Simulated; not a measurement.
# Ta4Ga10, r2SCAN: a self-consistent calculation at fixed positions

Program: an electronic-structure code (development build), plane waves with its own PAW datasets. The cell is a known structure type with other elements put in, at an estimated volume, with no exact symmetry. It was generated, and needn't be a real material.

## Input

Lengths are in Å, energies in eV and positions fractional. Keys for the starting density, mixing and convergence are left out.

```yaml
crystal:
  lattice:
    - [9.26260611, 0.02823092, -0.08724954]
    - [0.02823092, 9.27670336, -0.2244278]
    - [-0.02620026, -0.06739319, 2.82198479]
  atoms:
    - { symbol: Ta, position: [0.312591, 0.830108, 0.534133] }
    - { symbol: Ta, position: [0.190214, 0.316134, 0.516242] }
    - { symbol: Ta, position: [0.671756, 0.186151, 0.528396] }
    - { symbol: Ta, position: [0.825903, 0.691509, 0.516795] }
    - { symbol: Ga, position: [0.295589, 0.56863, 0.010978] }
    - { symbol: Ga, position: [0.433041, 0.298501, 0.990754] }
    - { symbol: Ga, position: [0.69552, 0.447211, 0.029381] }
    - { symbol: Ga, position: [0.547951, 0.713989, 0.976311] }
    - { symbol: Ga, position: [0.801206, 0.942868, 0.002177] }
    - { symbol: Ga, position: [0.940534, 0.210986, 0.003959] }
    - { symbol: Ga, position: [0.208923, 0.06743, 0.010906] }
    - { symbol: Ga, position: [0.048068, 0.800168, 0.016288] }
    - { symbol: Ga, position: [0.491885, 0.995095, 0.009359] }
    - { symbol: Ga, position: [0.025867, 0.500078, 0.039971] }
kpoints:
  mp_grid: { grid: [2, 2, 6], shift: [0.0, 0.5, 0.5] }
magnetization:
  spin_polarized: false
scf:
  occupations: { method: fermi_dirac }
  lower_state_search: "off"
hamiltonian:
  pseudopotentials: { kind: paw }
  xc: r2scan
basis:
  ecutwfc: 500
```

## Result

- Free energy: -77682.0484 eV per cell, -5548.7177 eV per atom (its zero depends on the PAW datasets)
- Energy extrapolated to zero smearing: -77681.9585 eV per cell
- Valence electrons: 182
- k-points at the start of the run: 12
- Spin: not polarised

Electrons near each atom are the smooth valence density's integral over a sphere (radii in Å: Ta 1.40, Ga 1.40). The spheres may overlap, only waves up to 11 Å⁻¹ are summed, and the values aren't ionic charges.

| Atom | Electrons |
|---|---|
| Ta 1 | 11.33 |
| Ta 2 | 11.40 |
| Ta 3 | 11.17 |
| Ta 4 | 11.22 |
| Ga 5 | 12.15 |
| Ga 6 | 12.21 |
| Ga 7 | 12.04 |
| Ga 8 | 12.13 |
| Ga 9 | 12.15 |
| Ga 10 | 12.05 |
| Ga 11 | 12.21 |
| Ga 12 | 12.22 |
| Ga 13 | 12.27 |
| Ga 14 | 12.21 |

Long-wave Fourier components of the smooth valence density, as its integral over the cell times exp(-iG·r), in electrons:

| h k l | d, Å | Re | Im |
|---|---|---|---|
| 0 1 0 | 9.269 | 1.59 | 0.49 |
| 1 0 0 | 9.261 | -0.86 | -4.65 |
| 1 1 0 | 6.569 | -7.52 | 2.37 |
| 1 -1 0 | 6.534 | -4.66 | 0.19 |
| 0 2 0 | 4.634 | -9.59 | 2.78 |
| 2 0 0 | 4.631 | -6.00 | 1.08 |
| 1 2 0 | 4.153 | 2.67 | -2.09 |
| 2 1 0 | 4.151 | -7.74 | 8.41 |
| 1 -2 0 | 4.135 | -4.41 | -1.31 |
| 2 -1 0 | 4.133 | 7.71 | 2.78 |
| 2 2 0 | 3.285 | -17.3 | -1.95 |
| 2 -2 0 | 3.267 | -15.3 | -6.45 |
| 0 3 0 | 3.090 | -1.68 | 2.35 |
| 3 0 0 | 3.087 | 1.22 | 0.30 |

This state isn't known to be the ground state.
